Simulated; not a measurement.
# AgSb2F12, a composed functional: a self-consistent calculation at fixed positions

Program: an electronic-structure code (development build), plane waves with its own PAW datasets. The cell is strained, with displaced atoms. It was generated, and needn't be a real material.

## Input

Lengths are in Å, energies in eV and positions fractional. Keys for the starting density, mixing and convergence are left out.

```yaml
crystal:
  lattice:
    - [5.175398, 0.046693, 0.084826]
    - [2.308479, 4.943159, 0.079223]
    - [0.306883, 2.35769, 8.515037]
  atoms:
    - { symbol: Ag, position: [0.517931, 0.488548, 0.501705] }
    - { symbol: Sb, position: [0.74479, 0.996925, 0.259901] }
    - { symbol: Sb, position: [0.271499, 0.975967, 0.763836] }
    - { symbol: F, position: [0.350675, 0.217223, 0.233488] }
    - { symbol: F, position: [0.633428, 0.793711, 0.781942] }
    - { symbol: F, position: [0.813181, 0.212998, 0.366705] }
    - { symbol: F, position: [0.240294, 0.769328, 0.623669] }
    - { symbol: F, position: [0.691992, 0.774096, 0.149245] }
    - { symbol: F, position: [0.326655, 0.192675, 0.88775] }
    - { symbol: F, position: [0.78884, 0.266058, 0.041535] }
    - { symbol: F, position: [0.19108, 0.775434, 0.947492] }
    - { symbol: F, position: [0.729056, 0.722411, 0.438965] }
    - { symbol: F, position: [0.330442, 0.220095, 0.54859] }
    - { symbol: F, position: [0.094665, 0.77674, 0.297978] }
    - { symbol: F, position: [0.878379, 0.210021, 0.717541] }
kpoints:
  mp_grid: { grid: [4, 4, 2], shift: [0.0, 0.0, 0.5] }
magnetization:
  spin_polarized: false
scf:
  occupations: { method: fermi_dirac, width: 0.0395 }
  lower_state_search: "off"
hamiltonian:
  pseudopotentials: { kind: paw }
  xc: { exchange: { pbe: 0.46, rpw86: 0.54 }, correlation: pbe }
basis:
  ecutwfc: 420
```

## Result

- Free energy: -30376.4130 eV per cell, -2025.0942 eV per atom (its zero depends on the PAW datasets)
- Energy extrapolated to zero smearing: -30376.3857 eV per cell
- Valence electrons: 133
- k-points at the start of the run: 16
- Spin: not polarised

Electrons near each atom are the smooth valence density's integral over a sphere (radii in Å: Ag 1.40, Sb 1.40, F 0.96). The spheres may overlap, only waves up to 11 Å⁻¹ are summed, and the values aren't ionic charges.

| Atom | Electrons |
|---|---|
| Ag 1 | 18.08 |
| Sb 2 | 14.98 |
| Sb 3 | 14.73 |
| F 4 | 6.73 |
| F 5 | 6.87 |
| F 6 | 6.78 |
| F 7 | 6.75 |
| F 8 | 6.74 |
| F 9 | 6.70 |
| F 10 | 6.58 |
| F 11 | 6.74 |
| F 12 | 6.82 |
| F 13 | 6.71 |
| F 14 | 6.91 |
| F 15 | 6.75 |

Long-wave Fourier components of the smooth valence density, as the integral over the cell of the density times exp(-iG·r), in electrons:

| h k l | d, Å | Re | Im |
|---|---|---|---|
| 0 0 1 | 8.489 | -18.4 | -1.20 |
| 0 1 0 | 4.733 | 18.4 | 1.15 |
| 0 1 1 | 4.722 | 15.5 | 2.03 |
| 1 0 0 | 4.657 | -17.9 | 3.06 |
| 1 1 0 | 4.412 | 13.2 | -2.30 |
| 1 1 1 | 4.253 | 16.4 | 1.63 |
| 0 0 2 | 4.244 | -10.2 | 6.68 |
| 1 0 -1 | 4.216 | -15.3 | 0.97 |
| 1 0 1 | 3.962 | 40.0 | -6.86 |
| 0 1 -1 | 3.722 | 16.1 | -1.96 |
| 0 1 2 | 3.706 | -38.7 | 0.17 |
| 1 1 -1 | 3.646 | -40.1 | -5.52 |
| 1 1 2 | 3.391 | 14.6 | -2.44 |
| 1 0 -2 | 3.258 | -12.2 | -4.66 |

This state isn't known to be the ground state.
